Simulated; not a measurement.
# Ag4P7, a composed functional: a self-consistent calculation at fixed positions

Program: an electronic-structure code (development build), plane waves with its own PAW datasets. The cell is a crystal's, with a point defect. It was generated, and needn't be a real material.

## Input

Lengths are in Å, energies in eV and positions fractional. Keys for the starting density, mixing and convergence are left out.

```yaml
crystal:
  lattice:
    - [6.225992, -0.033231, 0.00606]
    - [-0.027041, 5.07256, -0.01951]
    - [3.118222, -0.044219, 7.147228]
  atoms:
    - { symbol: Ag, position: [0.774767, 0.516596, 0.392833] }
    - { symbol: Ag, position: [0.72474, 0.926339, 0.134194] }
    - { symbol: Ag, position: [0.202908, 0.572314, 0.643495] }
    - { symbol: Ag, position: [0.206755, 0.116172, 0.918133] }
    - { symbol: P, position: [0.537113, 0.708991, 0.724977] }
    - { symbol: P, position: [0.949695, 0.29971, 0.778896] }
    - { symbol: P, position: [0.424418, 0.256575, 0.311829] }
    - { symbol: P, position: [0.063385, 0.782704, 0.188935] }
    - { symbol: P, position: [0.766709, 0.103791, 0.607095] }
    - { symbol: P, position: [0.670044, 0.601262, 0.900476] }
    - { symbol: P, position: [0.129464, 0.955224, 0.429738] }
kpoints:
  mp_grid: { grid: [3, 4, 3], shift: [0.5, 0.0, 0.0] }
magnetization:
  spin_polarized: false
scf:
  occupations: { method: methfessel_paxton, width: 0.047 }
  lower_state_search: "off"
hamiltonian:
  pseudopotentials: { kind: paw }
  xc: { exchange: { b88: 0.65, rpw86: 0.35 }, correlation: lda }
total_charge: 2
basis:
  ecutwfc: 420
```

## Result

- Free energy: -36144.0016 eV per cell, -3285.8183 eV per atom (its zero depends on the PAW datasets)
- Energy extrapolated to zero smearing: -36144.0012 eV per cell
- Valence electrons: 109
- k-points at the start of the run: 19
- Spin: not polarised

Electrons near each atom are the smooth valence density's integral over a sphere (radii in Å: Ag 1.40, P 1.39). The spheres may overlap, only waves up to 11 Å⁻¹ are summed, and the values aren't ionic charges.

| Atom | Electrons |
|---|---|
| Ag 1 | 18.07 |
| Ag 2 | 18.04 |
| Ag 3 | 18.29 |
| Ag 4 | 17.91 |
| P 5 | 4.81 |
| P 6 | 5.13 |
| P 7 | 4.20 |
| P 8 | 4.53 |
| P 9 | 4.48 |
| P 10 | 4.79 |
| P 11 | 4.62 |

Long-wave Fourier components of the smooth valence density, as its integral over the cell times exp(-iG·r), in electrons:

| h k l | d, Å | Re | Im |
|---|---|---|---|
| 0 0 1 | 7.144 | -1.14 | 1.97 |
| 1 0 1 | 5.711 | 29.6 | 0.63 |
| 1 0 0 | 5.704 | 10.5 | 4.06 |
| 0 1 0 | 5.072 | -2.26 | 6.18 |
| 0 1 -1 | 4.151 | 27.0 | 2.65 |
| 0 1 1 | 4.121 | 39.1 | -15.3 |
| 1 -1 1 | 3.817 | 7.36 | 1.09 |
| 1 -1 0 | 3.803 | 8.65 | 0.60 |
| 1 0 2 | 3.786 | 3.14 | -0.12 |
| 1 0 -1 | 3.780 | -32.9 | -7.69 |
| 1 1 0 | 3.778 | -12.2 | -3.66 |
| 1 1 1 | 3.768 | -7.99 | 2.98 |
| 0 0 2 | 3.572 | 0.40 | 0.03 |
| 2 0 1 | 3.113 | 7.47 | -5.57 |

This state isn't known to be the ground state.
